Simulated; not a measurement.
# Fe4Si2O8, PBE +U: a self-consistent calculation at fixed positions

Program: an electronic-structure code (development build), plane waves with its own PAW datasets. The cell matches entry 9005825 of the Crystallography Open Database, at 1.037 times its volume per atom.

## Input

Lengths are in Å, energies in eV and positions fractional. Keys for the starting density, mixing and convergence are left out.

```yaml
crystal:
  lattice:
    - [0.0, 4.20609632, 4.20609632]
    - [4.20609632, 0.0, 4.20609632]
    - [4.20609632, 4.20609632, 0.0]
  symmetry: { detect: false, time_reversal: true }
  atoms:
    - { symbol: Fe, position: [0.625, 0.625, 0.625], spin: 4.0 }
    - { symbol: Fe, position: [0.125, 0.625, 0.625], spin: 4.0 }
    - { symbol: Fe, position: [0.625, 0.625, 0.125], spin: 4.0 }
    - { symbol: Fe, position: [0.625, 0.125, 0.625], spin: 4.0 }
    - { symbol: Si, position: [0.0, 0.0, 0.0] }
    - { symbol: Si, position: [0.25, 0.25, 0.25] }
    - { symbol: O, position: [0.3657, 0.3657, 0.3657] }
    - { symbol: O, position: [0.3471, 0.8843, 0.8843] }
    - { symbol: O, position: [0.3657, 0.3657, 0.9029] }
    - { symbol: O, position: [0.8843, 0.3471, 0.8843] }
    - { symbol: O, position: [0.9029, 0.3657, 0.3657] }
    - { symbol: O, position: [0.8843, 0.8843, 0.8843] }
    - { symbol: O, position: [0.3657, 0.9029, 0.3657] }
    - { symbol: O, position: [0.8843, 0.8843, 0.3471] }
kpoints:
  mp_grid: { grid: [4, 4, 4], shift: [0.0, 0.0, 0.0] }
magnetization:
  spin_polarized: true
scf:
  occupations: { method: methfessel_paxton, width: 0.0848 }
  lower_state_search: "off"
hamiltonian:
  pseudopotentials: { kind: paw }
  xc: pbe
  hubbard:
    projectors: all-electron-ortho-atomic
    sites:
      - { l: d, u_eff: 3.44, site: 0 }
      - { l: d, u_eff: 3.44, site: 1 }
      - { l: d, u_eff: 3.44, site: 2 }
      - { l: d, u_eff: 3.44, site: 3 }
total_charge: -1
basis:
  ecutwfc: 420
```

## Result

- Free energy: -23720.9729 eV per cell, -1694.3552 eV per atom (its zero depends on the PAW datasets)
- Energy extrapolated to zero smearing: -23720.9724 eV per cell
- Valence electrons: 121
- k-points at the start of the run: 36
- Spin: collinear
- Total spin moment of the cell: about 15.0 μB

Electrons near each atom are the smooth valence density's integral over a sphere (radii in Å: Fe 1.40, Si 1.40, O 0.95). The spheres may overlap, only waves up to 11 Å⁻¹ are summed, and the values aren't ionic charges. The spin moments are the program's own, from other spheres that don't overlap.

| Atom | Electrons | Spin moment, μB |
|---|---|---|
| Fe 1 | 15.37 | 3.29 |
| Fe 2 | 15.37 | 3.29 |
| Fe 3 | 15.37 | 3.29 |
| Fe 4 | 15.37 | 3.29 |
| Si 5 | 6.31 | 0.01 |
| Si 6 | 6.31 | 0.01 |
| O 7 | 5.82 | 0.08 |
| O 8 | 5.82 | 0.08 |
| O 9 | 5.82 | 0.08 |
| O 10 | 5.82 | 0.08 |
| O 11 | 5.82 | 0.08 |
| O 12 | 5.82 | 0.08 |
| O 13 | 5.82 | 0.08 |
| O 14 | 5.82 | 0.08 |

Long-wave Fourier components of the smooth valence density, as its integral over the cell times exp(-iG·r), in electrons:

| h k l | d, Å | Re | Im |
|---|---|---|---|
| 0 0 1 | 4.857 | -14.5 | 14.5 |
| 0 1 0 | 4.857 | -14.5 | 14.5 |
| 1 0 0 | 4.857 | -14.5 | 14.5 |
| 1 1 1 | 4.857 | -14.5 | -14.5 |
| 0 1 -1 | 2.974 | 2.29 | 0.00 |
| 1 0 -1 | 2.974 | 2.29 | 0.00 |
| 1 1 2 | 2.974 | 2.43 | 0.00 |
| 1 2 1 | 2.974 | 2.29 | 0.00 |
| 1 -1 0 | 2.974 | 2.43 | 0.00 |
| 2 1 1 | 2.974 | 2.30 | 0.00 |
| 0 1 2 | 2.536 | 15.7 | 15.7 |
| 0 2 1 | 2.536 | 15.6 | 15.6 |
| 1 0 2 | 2.536 | 15.6 | 15.6 |
| 1 1 -1 | 2.536 | 15.7 | -15.7 |

This state isn't known to be the ground state.
